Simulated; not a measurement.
# CdSnNa2S4, r2SCANh: a self-consistent calculation at fixed positions

Program: an electronic-structure code (development build), plane waves with its own PAW datasets. The cell matches entry 7011307 of the Crystallography Open Database, at 1.014 times its volume per atom.

## Input

Lengths are in Å, energies in eV and positions fractional. Keys for the starting density, mixing and convergence are left out.

```yaml
crystal:
  lattice:
    - [4.662321, 4.73214, 0.0]
    - [4.662321, -4.73214, 0.0]
    - [4.669454, 0.0, -4.697251]
  atoms:
    - { symbol: Cd, position: [0.0054, 0.9946, 0.5] }
    - { symbol: Sn, position: [0.25505, 0.74495, 0.0] }
    - { symbol: Na, position: [0.7966, 0.2034, 0.0] }
    - { symbol: Na, position: [0.5373, 0.4627, 0.5] }
    - { symbol: S, position: [0.6156, 0.8502, 0.9741] }
    - { symbol: S, position: [0.1498, 0.3844, 0.0259] }
    - { symbol: S, position: [0.3335, 0.0803, 0.5618] }
    - { symbol: S, position: [0.9197, 0.6665, 0.4382] }
kpoints:
  mp_grid: { grid: [2, 2, 2], shift: [0, 0, 0] }
magnetization:
  spin_polarized: false
scf:
  occupations: { method: fermi_dirac, width: 0.0106 }
hamiltonian:
  pseudopotentials: { kind: paw }
  xc: r2scanh
basis:
  ecutwfc: 500
```

## Result

The hybrid ran on the mesh above. Its free energy and density were then corrected to a 4×4×4 mesh, by adding the change that an r2SCAN run showed between the two meshes.

- Free energy: -20914.1107 eV per cell, -2614.2638 eV per atom (its zero depends on the PAW datasets)
- Valence electrons: 76
- k-points at the start of the run: 6
- Spin: not polarised

Electrons near each atom are the smooth valence density's integral over a sphere (radii in Å: Cd 1.40, Sn 1.40, Na 1.40, S 1.32). The spheres may overlap, only waves up to 11 Å⁻¹ are summed, and the values aren't ionic charges.

| Atom | Electrons |
|---|---|
| Cd 1 | 18.76 |
| Sn 2 | 12.38 |
| Na 3 | 8.19 |
| Na 4 | 8.32 |
| S 5 | 5.39 |
| S 6 | 5.39 |
| S 7 | 5.39 |
| S 8 | 5.39 |

Long-wave Fourier components of the smooth valence density, as its integral over the cell times exp(-iG·r), in electrons:

| h k l | d, Å | Re | Im |
|---|---|---|---|
| 0 1 1 | 5.426 | -8.79 | 7.53 |
| 1 0 1 | 5.426 | -8.79 | -7.53 |
| 0 1 0 | 5.421 | 12.5 | 5.04 |
| 1 0 0 | 5.421 | 12.5 | -5.04 |
| 1 -1 0 | 4.732 | 7.03 | 0.28 |
| 0 0 1 | 4.697 | -5.48 | 0.00 |
| 1 1 1 | 4.662 | -5.52 | 0.00 |
| 1 -1 1 | 3.334 | -34.2 | 20.5 |
| 1 -1 -1 | 3.334 | -34.2 | 20.5 |
| 0 2 1 | 3.321 | -35.6 | 3.55 |
| 2 0 1 | 3.321 | -35.6 | -3.55 |
| 1 1 2 | 3.312 | 25.3 | 0.00 |
| 1 1 0 | 3.307 | 25.3 | 0.00 |
| 1 -2 -1 | 2.848 | -11.9 | -0.90 |

This state isn't known to be the ground state.
